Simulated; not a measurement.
# Mn2Cr4O8, PBE +U: a self-consistent calculation at fixed positions

Program: an electronic-structure code (development build), plane waves with its own PAW datasets. The cell is a known structure type with other elements put in, at an estimated volume. It was generated, and needn't be a real material.

## Input

Lengths are in Å, energies in eV and positions fractional. Keys for the starting density, mixing and convergence are left out.

```yaml
crystal:
  lattice:
    - [0.0, 4.18931839, 4.18931839]
    - [4.18931839, 0.0, 4.18931839]
    - [4.18931839, 4.18931839, 0.0]
  atoms:
    - { symbol: Mn, position: [0.125, 0.125, 0.125] }
    - { symbol: Mn, position: [0.875, 0.875, 0.875] }
    - { symbol: Cr, position: [0.5, 0.5, 0.5] }
    - { symbol: Cr, position: [0.0, 0.5, 0.5] }
    - { symbol: Cr, position: [0.5, 0.5, 0.0] }
    - { symbol: Cr, position: [0.5, 0.0, 0.5] }
    - { symbol: O, position: [0.2616, 0.2616, 0.2616] }
    - { symbol: O, position: [0.2848, 0.7384, 0.7384] }
    - { symbol: O, position: [0.2616, 0.2616, 0.7152] }
    - { symbol: O, position: [0.7384, 0.2848, 0.7384] }
    - { symbol: O, position: [0.7152, 0.2616, 0.2616] }
    - { symbol: O, position: [0.7384, 0.7384, 0.7384] }
    - { symbol: O, position: [0.2616, 0.7152, 0.2616] }
    - { symbol: O, position: [0.7384, 0.7384, 0.2848] }
kpoints:
  mp_grid: { grid: [4, 4, 4], shift: [0.0, 0.0, 0.0] }
magnetization:
  spin_polarized: true
scf:
  occupations: { method: fermi_dirac, width: 0.0345 }
hamiltonian:
  pseudopotentials: { kind: paw }
  xc: pbe
  hubbard:
    projectors: all-electron-ortho-atomic
    sites:
      - { species: Cr, l: d, u_eff: 3.01 }
      - { species: Mn, l: d, u_eff: 3.07 }
basis:
  ecutwfc: 420
```

## Result

- Free energy: -25845.9006 eV per cell, -1846.1358 eV per atom (its zero depends on the PAW datasets)
- Energy extrapolated to zero smearing: -25845.9006 eV per cell
- Valence electrons: 134
- k-points at the start of the run: 36 (the crystal's symmetry wasn't imposed)
- Spin: collinear
- Total spin moment of the cell: about 0.0 μB

Electrons near each atom are the smooth valence density's integral over a sphere (radii in Å: Mn 1.40, Cr 1.40, O 0.95). The spheres may overlap, only waves up to 11 Å⁻¹ are summed, and the values aren't ionic charges. The spin moments are the program's own, from other spheres that don't overlap.

| Atom | Electrons | Spin moment, μB |
|---|---|---|
| Mn 1 | 14.61 | 3.89 |
| Mn 2 | 14.61 | -3.89 |
| Cr 3 | 14.03 | -2.45 |
| Cr 4 | 14.03 | -2.45 |
| Cr 5 | 14.03 | 2.45 |
| Cr 6 | 14.03 | 2.45 |
| O 7 | 5.79 | 0.01 |
| O 8 | 5.79 | -0.02 |
| O 9 | 5.79 | 0.02 |
| O 10 | 5.79 | -0.01 |
| O 11 | 5.79 | 0.01 |
| O 12 | 5.79 | -0.02 |
| O 13 | 5.79 | 0.02 |
| O 14 | 5.79 | -0.01 |

Long-wave Fourier components of the smooth valence density, as its integral over the cell times exp(-iG·r), in electrons:

| h k l | d, Å | Re | Im |
|---|---|---|---|
| 0 0 1 | 4.837 | -10.1 | 0.00 |
| 0 1 0 | 4.837 | -10.1 | 0.00 |
| 1 0 0 | 4.837 | -10.1 | 0.00 |
| 1 1 1 | 4.837 | 10.1 | 0.00 |
| 0 1 -1 | 2.962 | 21.2 | 0.00 |
| 1 0 -1 | 2.962 | 21.2 | 0.01 |
| 1 1 2 | 2.962 | -21.2 | 0.01 |
| 1 2 1 | 2.962 | -21.2 | 0.01 |
| 1 -1 0 | 2.962 | 21.2 | 0.01 |
| 2 1 1 | 2.962 | -21.2 | 0.00 |
| 0 1 2 | 2.526 | -28.4 | 0.00 |
| 0 2 1 | 2.526 | -28.4 | 0.00 |
| 1 0 2 | 2.526 | -28.4 | 0.00 |
| 1 1 -1 | 2.526 | 28.4 | 0.00 |

This state isn't known to be the ground state.
